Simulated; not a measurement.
# As2CaCd2, r2SCAN: a self-consistent calculation at fixed positions

Program: an electronic-structure code (development build), plane waves with its own PAW datasets. The cell is a known structure type with other elements put in, then strained and with its atoms displaced. It was generated, and needn't be a real material.

## Input

Lengths are in Å, energies in eV and positions fractional. Keys for the starting density, mixing and convergence are left out.

```yaml
crystal:
  lattice:
    - [4.76401, 0.054646, 0.080547]
    - [-2.33468, 3.822604, -0.117896]
    - [0.135665, -0.150963, 7.622751]
  atoms:
    - { symbol: As, position: [0.322437, 0.666285, 0.262408] }
    - { symbol: As, position: [0.658674, 0.33975, 0.752078] }
    - { symbol: Ca, position: [0.99114, 0.000775, 0.99313] }
    - { symbol: Cd, position: [0.330063, 0.666265, 0.62949] }
    - { symbol: Cd, position: [0.668439, 0.344144, 0.375191] }
kpoints:
  mp_grid: { grid: [5, 5, 3], shift: [0.5, 0.5, 0.5] }
magnetization:
  spin_polarized: false
scf:
  occupations: { method: cold, width: 0.1416 }
  lower_state_search: "off"
hamiltonian:
  pseudopotentials: { kind: paw }
  xc: r2scan
basis:
  ecutwfc: 500
```

## Result

- Free energy: -28090.4419 eV per cell, -5618.0884 eV per atom (its zero depends on the PAW datasets)
- Energy extrapolated to zero smearing: -28090.4419 eV per cell
- Valence electrons: 80
- k-points at the start of the run: 38
- Spin: not polarised

Electrons near each atom are the smooth valence density's integral over a sphere (radii in Å: As 1.40, Ca 1.40, Cd 1.40). The spheres may overlap, only waves up to 11 Å⁻¹ are summed, and the values aren't ionic charges.

| Atom | Electrons |
|---|---|
| As 1 | 14.04 |
| As 2 | 14.05 |
| Ca 3 | 8.26 |
| Cd 4 | 18.66 |
| Cd 5 | 18.65 |

Long-wave Fourier components of the smooth valence density, as its integral over the cell times exp(-iG·r), in electrons:

| h k l | d, Å | Re | Im |
|---|---|---|---|
| 0 0 1 | 7.615 | -18.1 | 0.80 |
| 1 0 0 | 4.094 | -20.4 | -0.39 |
| 1 -1 0 | 4.004 | -20.0 | -1.08 |
| 0 1 0 | 3.847 | -21.9 | 0.72 |
| 0 0 2 | 3.807 | -17.4 | 2.72 |
| 1 -1 1 | 3.621 | 17.7 | 1.11 |
| 1 0 1 | 3.619 | 15.9 | 0.08 |
| 1 0 -1 | 3.593 | 17.6 | 2.01 |
| 0 1 -1 | 3.491 | 16.4 | -1.31 |
| 1 -1 -1 | 3.472 | 15.6 | -0.76 |
| 0 1 1 | 3.379 | 18.0 | -0.67 |
| 1 -1 2 | 2.832 | 36.6 | 0.86 |
| 1 0 2 | 2.800 | -6.38 | 0.96 |
| 1 0 -2 | 2.776 | 36.0 | 1.84 |

This state isn't known to be the ground state.
